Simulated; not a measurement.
# Cl2Sr2, PBE: a self-consistent calculation at fixed positions

Program: an electronic-structure code (development build), plane waves with its own PAW datasets. The cell is a known structure type with other elements put in, then strained and with its atoms displaced. It was generated, and needn't be a real material.

## Input

Lengths are in Å, energies in eV and positions fractional. Keys for the starting density, mixing and convergence are left out.

```yaml
crystal:
  lattice:
    - [1.997365, 3.458124, -0.000313]
    - [-2.002271, 3.460956, -0.00065]
    - [0.00224, -2.307356, 7.162872]
  atoms:
    - { symbol: Cl, position: [0.487809, 0.509388, 0.503494] }
    - { symbol: Cl, position: [0.027924, 0.991678, 0.99981] }
    - { symbol: Sr, position: [0.220348, 0.238719, 0.695755] }
    - { symbol: Sr, position: [0.782853, 0.749019, 0.304742] }
kpoints:
  mp_grid: { grid: [5, 5, 3], shift: [0.5, 0.0, 0.0] }
magnetization:
  spin_polarized: false
scf:
  occupations: { method: fermi_dirac }
  lower_state_search: "off"
hamiltonian:
  pseudopotentials: { kind: paw }
  xc: pbe
basis:
  ecutwfc: 420
```

## Result

- Free energy: -9252.7977 eV per cell, -2313.1994 eV per atom (its zero depends on the PAW datasets)
- Energy extrapolated to zero smearing: -9252.7762 eV per cell
- Valence electrons: 34
- k-points at the start of the run: 38
- Spin: not polarised

Electrons near each atom are the smooth valence density's integral over a sphere (radii in Å: Cl 1.28, Sr 1.40). The spheres may overlap, only waves up to 11 Å⁻¹ are summed, and the values aren't ionic charges.

| Atom | Electrons |
|---|---|
| Cl 1 | 6.47 |
| Cl 2 | 6.22 |
| Sr 3 | 8.25 |
| Sr 4 | 8.24 |

Long-wave Fourier components of the smooth valence density, as its integral over the cell times exp(-iG·r), in electrons:

| h k l | d, Å | Re | Im |
|---|---|---|---|
| 0 0 1 | 7.163 | -5.73 | 0.15 |
| 0 0 2 | 3.581 | 0.02 | -0.15 |
| 0 1 0 | 3.421 | 0.50 | 0.47 |
| 1 0 0 | 3.417 | 2.20 | -1.07 |
| 1 1 -1 | 3.416 | 1.34 | -0.64 |
| 0 1 -1 | 3.298 | -1.91 | -0.33 |
| 1 0 -1 | 3.294 | -2.38 | -0.23 |
| 1 1 0 | 3.293 | -2.16 | -0.72 |
| 0 1 1 | 2.911 | 15.0 | 0.21 |
| 1 0 1 | 2.909 | 14.3 | -0.49 |
| 1 1 -2 | 2.909 | 14.7 | 0.04 |
| 0 1 -2 | 2.698 | 4.82 | 0.41 |
| 1 0 -2 | 2.695 | 3.66 | -0.93 |
| 1 1 1 | 2.695 | 4.25 | -0.23 |

This state isn't known to be the ground state.
